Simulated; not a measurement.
# Pd3Np, PBE: a self-consistent calculation at fixed positions

Program: an electronic-structure code (development build), plane waves with its own PAW datasets. The cell matches entry 1522579 of the Crystallography Open Database, at 1.002 times its volume per atom.

## Input

Lengths are in Å, energies in eV and positions fractional. Keys for the starting density, mixing and convergence are left out.

```yaml
crystal:
  lattice:
    - [4.09800171, 0.0, 0.0]
    - [0.0, 4.09800171, 0.0]
    - [0.0, 0.0, 4.09800171]
  atoms:
    - { symbol: Pd, position: [0.0, 0.5, 0.5] }
    - { symbol: Pd, position: [0.5, 0.0, 0.5] }
    - { symbol: Pd, position: [0.5, 0.5, 0.0] }
    - { symbol: Np, position: [0.0, 0.0, 0.0] }
kpoints:
  mp_grid: { grid: [5, 5, 5], shift: [0.5, 0.5, 0.5] }
magnetization:
  spin_polarized: true
scf:
  occupations: { method: fermi_dirac, width: 0.1113 }
hamiltonian:
  pseudopotentials: { kind: paw }
  xc: pbe
basis:
  ecutwfc: 420
```

## Result

- Free energy: -35485.2429 eV per cell, -8871.3107 eV per atom (its zero depends on the PAW datasets)
- Energy extrapolated to zero smearing: -35485.0849 eV per cell
- Valence electrons: 69
- k-points at the start of the run: 10
- Spin: collinear
- Total spin moment of the cell: about 3.3 μB

Electrons near each atom are the smooth valence density's integral over a sphere (radii in Å: Pd 1.40, Np 1.40). The spheres may overlap, only waves up to 11 Å⁻¹ are summed, and the values aren't ionic charges. The spin moments are the program's own, from other spheres that don't overlap.

| Atom | Electrons | Spin moment, μB |
|---|---|---|
| Pd 1 | 17.41 | -0.03 |
| Pd 2 | 17.41 | -0.03 |
| Pd 3 | 17.41 | -0.03 |
| Np 4 | 12.23 | 3.17 |

Long-wave Fourier components of the smooth valence density, as the integral over the cell of the density times exp(-iG·r), in electrons:

| h k l | d, Å | Re | Im |
|---|---|---|---|
| 0 0 1 | 4.098 | -4.85 | 0.00 |
| 0 1 0 | 4.098 | -4.85 | 0.00 |
| 1 0 0 | 4.098 | -4.85 | 0.00 |
| 0 1 1 | 2.898 | -5.12 | 0.00 |
| 0 1 -1 | 2.898 | -5.12 | 0.00 |
| 1 0 1 | 2.898 | -5.12 | 0.00 |
| 1 0 -1 | 2.898 | -5.12 | 0.00 |
| 1 1 0 | 2.898 | -5.12 | 0.00 |
| 1 -1 0 | 2.898 | -5.12 | 0.00 |
| 1 1 1 | 2.366 | 32.0 | 0.00 |
| 1 1 -1 | 2.366 | 32.0 | 0.00 |
| 1 -1 1 | 2.366 | 32.0 | 0.00 |
| 1 -1 -1 | 2.366 | 32.0 | 0.00 |
| 0 0 2 | 2.049 | 26.0 | 0.00 |

This state isn't known to be the ground state. An open f shell has many self-consistent states, and a run often ends in a higher one.
